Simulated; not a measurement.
# Sr6Al2Si4, r2SCAN: a self-consistent calculation at fixed positions

Program: an electronic-structure code (development build), plane waves with its own PAW datasets. The cell is a known structure type with other elements put in, at an estimated volume. It was generated, and needn't be a real material.

## Input

Lengths are in Å, energies in eV and positions fractional. Keys for the starting density, mixing and convergence are left out.

```yaml
crystal:
  lattice:
    - [0.0, 0.0, 6.444329]
    - [7.182399, 0.0, 0.0]
    - [3.5912, 6.995761, -3.222165]
  atoms:
    - { symbol: Sr, position: [0.25, 0.5, 0.0] }
    - { symbol: Sr, position: [0.75, 0.5, 0.0] }
    - { symbol: Al, position: [0.25, 0.0, 0.0] }
    - { symbol: Al, position: [0.75, 0.0, 0.0] }
    - { symbol: Si, position: [0.10055, 0.09575, 0.2011] }
    - { symbol: Si, position: [0.89945, 0.90425, 0.7989] }
    - { symbol: Si, position: [0.39945, 0.29685, 0.7989] }
    - { symbol: Si, position: [0.60055, 0.70315, 0.2011] }
    - { symbol: Sr, position: [0.30794, 0.00409, 0.61588] }
    - { symbol: Sr, position: [0.69206, 0.99591, 0.38412] }
    - { symbol: Sr, position: [0.19206, 0.61997, 0.38412] }
    - { symbol: Sr, position: [0.80794, 0.38003, 0.61588] }
kpoints:
  mp_grid: { grid: [3, 3, 3], shift: [0.0, 0.0, 0.5] }
magnetization:
  spin_polarized: false
scf:
  occupations: { method: fermi_dirac }
  lower_state_search: "off"
hamiltonian:
  pseudopotentials: { kind: paw }
  xc: r2scan
basis:
  ecutwfc: 500
```

## Result

- Free energy: -24971.2645 eV per cell, -2080.9387 eV per atom (its zero depends on the PAW datasets)
- Energy extrapolated to zero smearing: -24971.1687 eV per cell
- Valence electrons: 82
- k-points at the start of the run: 8
- Spin: not polarised

Electrons near each atom are the smooth valence density's integral over a sphere (radii in Å: Sr 1.40, Al 1.40, Si 1.40). The spheres may overlap, only waves up to 11 Å⁻¹ are summed, and the values aren't ionic charges.

| Atom | Electrons |
|---|---|
| Sr 1 | 8.17 |
| Sr 2 | 8.17 |
| Al 3 | 2.13 |
| Al 4 | 2.13 |
| Si 5 | 3.36 |
| Si 6 | 3.36 |
| Si 7 | 3.36 |
| Si 8 | 3.36 |
| Sr 9 | 8.07 |
| Sr 10 | 8.07 |
| Sr 11 | 8.07 |
| Sr 12 | 8.07 |

Long-wave Fourier components of the smooth valence density, as its integral over the cell times exp(-iG·r), in electrons:

| h k l | d, Å | Re | Im |
|---|---|---|---|
| 0 0 1 | 6.996 | 0.34 | 0.00 |
| 0 1 1 | 6.390 | -4.13 | 0.00 |
| 0 1 0 | 6.390 | -4.13 | 0.00 |
| 1 1 1 | 3.956 | 7.22 | 0.00 |
| 1 -1 -2 | 3.956 | 7.22 | 0.00 |
| 1 1 -1 | 3.956 | -7.22 | 0.00 |
| 1 -1 0 | 3.956 | -7.22 | 0.00 |
| 0 1 2 | 3.912 | -19.0 | 0.00 |
| 0 1 -1 | 3.912 | -19.0 | 0.00 |
| 0 2 1 | 3.591 | -8.27 | 0.00 |
| 0 0 2 | 3.498 | 9.51 | 0.00 |
| 2 0 -1 | 3.222 | 14.2 | 0.00 |
| 0 2 2 | 3.195 | 20.3 | 0.00 |
| 0 2 0 | 3.195 | 20.3 | 0.00 |

This state isn't known to be the ground state.
